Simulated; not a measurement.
# PdLi2O2, PBEsol with spin-orbit coupling: a self-consistent calculation at fixed positions

Program: an electronic-structure code (development build), plane waves with its own PAW datasets. The cell matches entry 1528454 of the Crystallography Open Database, at 1.001 times its volume per atom.

## Input

Lengths are in Å, energies in eV and positions fractional. Keys for the starting density, mixing and convergence are left out.

```yaml
crystal:
  lattice:
    - [0.0, 2.976215, 0.0]
    - [3.741528, 0.0, 0.0]
    - [1.870764, 1.488108, -4.678911]
  atoms:
    - { symbol: Pd, position: [0.0, 0.0, 0.0], spin: 1, spin_axis: [0.35605, 0.28322, -0.89051] }
    - { symbol: Li, position: [0.265, 0.265, 0.47] }
    - { symbol: Li, position: [0.735, 0.735, 0.53] }
    - { symbol: O, position: [0.643, 0.143, 0.714] }
    - { symbol: O, position: [0.357, 0.857, 0.286] }
kpoints:
  mp_grid: { grid: [6, 5, 4], shift: [0.0, 0.5, 0.5] }
magnetization:
  noncollinear: true
  spin_orbit: true
scf:
  occupations: { method: fermi_dirac, width: 0.0138 }
hamiltonian:
  pseudopotentials: { kind: paw_fr }
  xc: pbesol
basis:
  ecutwfc: 420
```

## Result

- Free energy: -8437.8189 eV per cell, -1687.5638 eV per atom (its zero depends on the PAW datasets)
- Energy extrapolated to zero smearing: -8437.8189 eV per cell
- Valence electrons: 36
- k-points at the start of the run: 60
- Spin: spinor wavefunctions, with every site's spin moment under 0.01 μB

Electrons near each atom are the smooth valence density's integral over a sphere (radii in Å: Pd 1.40, Li 1.40, O 0.95). The spheres may overlap, only waves up to 11 Å⁻¹ are summed, and the values aren't ionic charges.

| Atom | Electrons |
|---|---|
| Pd 1 | 17.75 |
| Li 2 | 3.93 |
| Li 3 | 3.93 |
| O 4 | 5.72 |
| O 5 | 5.72 |

Long-wave Fourier components of the smooth valence density, as its integral over the cell times exp(-iG·r), in electrons:

| h k l | d, Å | Re | Im |
|---|---|---|---|
| 0 0 1 | 4.679 | 7.80 | 0.00 |
| 0 1 0 | 3.474 | 18.3 | 0.00 |
| 0 1 1 | 3.474 | 18.3 | 0.00 |
| 1 0 1 | 2.836 | 5.44 | 0.00 |
| 1 0 0 | 2.836 | 5.44 | 0.00 |
| 0 1 2 | 2.396 | 3.44 | 0.00 |
| 0 1 -1 | 2.396 | 3.44 | 0.00 |
| 0 0 2 | 2.340 | 5.80 | 0.00 |
| 1 1 1 | 2.329 | 5.12 | 0.00 |
| 1 -1 0 | 2.329 | 5.12 | 0.00 |
| 1 0 2 | 2.153 | 15.3 | 0.00 |
| 1 0 -1 | 2.153 | 15.3 | 0.00 |
| 1 1 2 | 2.085 | 6.34 | 0.00 |
| 1 -1 1 | 2.085 | 6.34 | 0.00 |

This state isn't known to be the ground state.
